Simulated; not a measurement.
# Fe2N2, PBE: a self-consistent calculation at fixed positions

Program: an electronic-structure code (development build), plane waves with its own PAW datasets. The cell is a known structure type with other elements put in, at an estimated volume. It was generated, and needn't be a real material.

## Input

Lengths are in Å, energies in eV and positions fractional. Keys for the starting density, mixing and convergence are left out.

```yaml
crystal:
  lattice:
    - [0.0, 2.06782, 2.06782]
    - [4.13564, 0.0, 4.13564]
    - [2.06782, 2.06782, 0.0]
  atoms:
    - { symbol: Fe, position: [0.0, 0.0, 0.0], spin: 2.69, spin_axis: [-0.36175, -0.88584, -0.29056] }
    - { symbol: "N", position: [0.5, 0.25, 0.5] }
    - { symbol: Fe, position: [0.0, 0.5, 0.0], spin: 2.69, spin_axis: [0.10789, 0.22984, 0.96723] }
    - { symbol: "N", position: [0.5, 0.75, 0.5] }
kpoints:
  mp_grid: { grid: [7, 4, 7], shift: [0.0, 0.0, 0.0] }
magnetization:
  noncollinear: true
  spin_orbit: false
scf:
  occupations: { method: fermi_dirac }
hamiltonian:
  pseudopotentials: { kind: paw }
  xc: pbe
basis:
  ecutwfc: 420
```

## Result

The moments were held by a constraint that the input above leaves out: spin_locking {"lock_directions": true}.

- Free energy: -9727.7307 eV per cell, -2431.9327 eV per atom (its zero depends on the PAW datasets)
- Energy extrapolated to zero smearing: -9727.6493 eV per cell
- Valence electrons: 42
- k-points at the start of the run: 60
- Spin: spinor wavefunctions
- Total spin moment of the cell: about (-0.6, -1.6, 1.6) μB

Electrons near each atom are the smooth valence density's integral over a sphere (radii in Å: Fe 1.40, N 1.02). The spheres may overlap, only waves up to 11 Å⁻¹ are summed, and the values aren't ionic charges. The spin moments are the program's own, under a smooth weight round each atom that overlaps its neighbours', so an atom can show some of a neighbour's spin and they needn't add up to the total.

| Atom | Electrons | Spin moment (x, y, z), μB |
|---|---|---|
| Fe 1 | 16.19 | -0.76, -1.87, -0.59 |
| N 2 | 4.91 | -0.06, -0.16, 0.17 |
| Fe 3 | 16.19 | 0.22, 0.46, 2.04 |
| N 4 | 4.91 | -0.06, -0.16, 0.17 |

Long-wave Fourier components of the smooth valence density, as its integral over the cell times exp(-iG·r), in electrons:

| h k l | d, Å | Re | Im |
|---|---|---|---|
| 0 0 1 | 2.388 | 14.2 | 0.00 |
| 0 2 0 | 2.388 | 14.2 | 0.00 |
| 1 0 0 | 2.388 | 14.2 | 0.00 |
| 1 2 1 | 2.388 | 14.2 | 0.00 |
| 0 2 1 | 2.068 | 21.6 | 0.00 |
| 1 0 1 | 2.068 | 21.6 | 0.00 |
| 1 2 0 | 2.068 | 21.6 | 0.00 |
| 0 2 -1 | 1.462 | 13.3 | 0.00 |
| 1 0 -1 | 1.462 | 13.4 | 0.00 |
| 1 2 2 | 1.462 | 13.4 | 0.00 |
| 1 -2 0 | 1.462 | 13.3 | 0.00 |
| 1 4 1 | 1.462 | 13.3 | 0.00 |
| 2 2 1 | 1.462 | 13.4 | 0.00 |
| 0 2 2 | 1.247 | 7.59 | 0.00 |
